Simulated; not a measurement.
# Bi4Pt6S4, r2SCAN: a self-consistent calculation at fixed positions

Program: an electronic-structure code (development build), plane waves with its own PAW datasets. The cell matches entry 7128637 of the Crystallography Open Database, at 1.002 times its volume per atom.

## Input

Lengths are in Å, energies in eV and positions fractional. Keys for the starting density, mixing and convergence are left out.

```yaml
crystal:
  lattice:
    - [-4.207966, 4.207966, 4.207966]
    - [4.207966, -4.207966, 4.207966]
    - [4.207966, 4.207966, -4.207966]
  atoms:
    - { symbol: Bi, position: [0.5, 0.0, 0.4864] }
    - { symbol: Bi, position: [0.0136, 0.0136, 0.0136] }
    - { symbol: Bi, position: [0.0, 0.4864, 0.5] }
    - { symbol: Bi, position: [0.4864, 0.5, 0.0] }
    - { symbol: Pt, position: [0.25, 0.5367, 0.2867] }
    - { symbol: Pt, position: [0.75, 0.9633, 0.2133] }
    - { symbol: Pt, position: [0.2867, 0.25, 0.5367] }
    - { symbol: Pt, position: [0.2133, 0.75, 0.9633] }
    - { symbol: Pt, position: [0.5367, 0.2867, 0.25] }
    - { symbol: Pt, position: [0.9633, 0.2133, 0.75] }
    - { symbol: S, position: [0.9484, 0.5, 0.0] }
    - { symbol: S, position: [0.0, 0.9484, 0.5] }
    - { symbol: S, position: [0.5516, 0.5516, 0.5516] }
    - { symbol: S, position: [0.5, 0.0, 0.9484] }
kpoints:
  mp_grid: { grid: [3, 3, 3], shift: [0.0, 0.0, 0.0] }
magnetization:
  spin_polarized: false
scf:
  occupations: { method: methfessel_paxton, width: 0.0216 }
  lower_state_search: "off"
hamiltonian:
  pseudopotentials: { kind: paw }
  xc: r2scan
basis:
  ecutwfc: 500
```

## Result

- Free energy: -128493.3938 eV per cell, -9178.0996 eV per atom (its zero depends on the PAW datasets)
- Energy extrapolated to zero smearing: -128493.3935 eV per cell
- Valence electrons: 192
- k-points at the start of the run: 4
- Spin: not polarised

Electrons near each atom are the smooth valence density's integral over a sphere (radii in Å: Bi 1.40, Pt 1.40, S 1.32). The spheres may overlap, only waves up to 11 Å⁻¹ are summed, and the values aren't ionic charges.

| Atom | Electrons |
|---|---|
| Bi 1 | 12.78 |
| Bi 2 | 12.78 |
| Bi 3 | 12.78 |
| Bi 4 | 12.78 |
| Pt 5 | 17.16 |
| Pt 6 | 17.16 |
| Pt 7 | 17.16 |
| Pt 8 | 17.16 |
| Pt 9 | 17.16 |
| Pt 10 | 17.16 |
| S 11 | 5.56 |
| S 12 | 5.56 |
| S 13 | 5.56 |
| S 14 | 5.56 |

Long-wave Fourier components of the smooth valence density, as its integral over the cell times exp(-iG·r), in electrons:

| h k l | d, Å | Re | Im |
|---|---|---|---|
| 0 0 1 | 5.951 | 0.00 | -22.3 |
| 0 1 0 | 5.951 | 0.00 | -22.3 |
| 0 1 -1 | 5.951 | 0.00 | 22.3 |
| 1 0 0 | 5.951 | 0.00 | -22.3 |
| 1 0 -1 | 5.951 | 0.00 | -22.3 |
| 1 -1 0 | 5.951 | 0.00 | 22.3 |
| 1 1 -1 | 4.208 | 2.13 | 0.00 |
| 1 -1 1 | 4.208 | 2.13 | 0.00 |
| 1 -1 -1 | 4.208 | 2.13 | 0.00 |
| 0 2 -1 | 3.436 | -10.1 | 25.8 |
| 1 1 0 | 3.436 | 10.1 | 25.8 |
| 1 1 -2 | 3.436 | -10.1 | -25.8 |
| 2 0 -1 | 3.436 | 10.1 | -25.8 |
| 0 1 1 | 3.436 | 10.1 | 25.8 |

This state isn't known to be the ground state.
